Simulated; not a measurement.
# Zn6Pr2P6, a composed functional: a self-consistent calculation at fixed positions

Program: an electronic-structure code (development build), plane waves with its own PAW datasets. The cell is a known structure type with other elements put in, at an estimated volume. It was generated, and needn't be a real material.

## Input

Lengths are in Å, energies in eV and positions fractional. Keys for the starting density, mixing and convergence are left out.

```yaml
crystal:
  lattice:
    - [4.040873, 0.0, 0.0]
    - [-2.020436, 3.4995, 0.0]
    - [0.0, 0.0, 19.798855]
  atoms:
    - { symbol: Zn, position: [0.3333, 0.6667, 0.12724] }
    - { symbol: Zn, position: [0.6666, 0.3333, 0.62724] }
    - { symbol: Zn, position: [0.3333, 0.6667, 0.37276] }
    - { symbol: Zn, position: [0.6667, 0.3334, 0.87276] }
    - { symbol: Pr, position: [0.0, 0.0, 0.0] }
    - { symbol: Pr, position: [0.0, 0.0, 0.5] }
    - { symbol: P, position: [0.3333, 0.6667, 0.57775] }
    - { symbol: P, position: [0.6666, 0.3333, 0.07775] }
    - { symbol: P, position: [0.3333, 0.6667, 0.92225] }
    - { symbol: P, position: [0.6667, 0.3334, 0.42225] }
    - { symbol: Zn, position: [0.3333, 0.6667, 0.75] }
    - { symbol: Zn, position: [0.6666, 0.3333, 0.25] }
    - { symbol: P, position: [0.3333, 0.6667, 0.25] }
    - { symbol: P, position: [0.6666, 0.3333, 0.75] }
kpoints:
  mp_grid: { grid: [5, 5, 1], shift: [0.0, 0.0, 0.0] }
magnetization:
  spin_polarized: false
scf:
  occupations: { method: gaussian, width: 0.0346 }
  lower_state_search: "off"
hamiltonian:
  pseudopotentials: { kind: paw }
  xc: { exchange: pbe, correlation: vwn5 }
basis:
  ecutwfc: 420
```

## Result

- Free energy: -38755.4002 eV per cell, -2768.2429 eV per atom (its zero depends on the PAW datasets)
- Energy extrapolated to zero smearing: -38755.3933 eV per cell
- Valence electrons: 128
- k-points at the start of the run: 13
- Spin: not polarised

Electrons near each atom are the smooth valence density's integral over a sphere (radii in Å: Zn 1.40, Pr 1.40, P 1.39). The spheres may overlap, only waves up to 11 Å⁻¹ are summed, and the values aren't ionic charges.

| Atom | Electrons |
|---|---|
| Zn 1 | 11.23 |
| Zn 2 | 11.23 |
| Zn 3 | 11.23 |
| Zn 4 | 11.23 |
| Pr 5 | 10.57 |
| Pr 6 | 10.57 |
| P 7 | 4.70 |
| P 8 | 4.70 |
| P 9 | 4.70 |
| P 10 | 4.70 |
| Zn 11 | 11.38 |
| Zn 12 | 11.38 |
| P 13 | 4.75 |
| P 14 | 4.75 |

Long-wave Fourier components of the smooth valence density, as its integral over the cell times exp(-iG·r), in electrons:

| h k l | d, Å | Re | Im |
|---|---|---|---|
| 0 0 2 | 9.899 | 0.47 | 0.00 |
| 0 0 4 | 4.950 | -0.09 | 0.00 |
| 0 1 0 | 3.499 | -21.1 | 0.00 |
| 1 0 0 | 3.499 | -21.1 | -0.01 |
| 1 -1 0 | 3.499 | -21.1 | -0.01 |
| 0 1 1 | 3.446 | 7.03 | 0.00 |
| 0 1 -1 | 3.446 | -7.03 | 0.00 |
| 1 0 1 | 3.446 | -7.03 | 0.00 |
| 1 0 -1 | 3.446 | 7.03 | 0.00 |
| 1 -1 1 | 3.446 | 7.03 | 0.00 |
| 1 -1 -1 | 3.446 | -7.03 | 0.00 |
| 0 0 6 | 3.300 | -15.2 | 0.00 |
| 0 1 2 | 3.299 | 21.7 | -0.01 |
| 0 1 -2 | 3.299 | 21.7 | 0.01 |

This state isn't known to be the ground state.
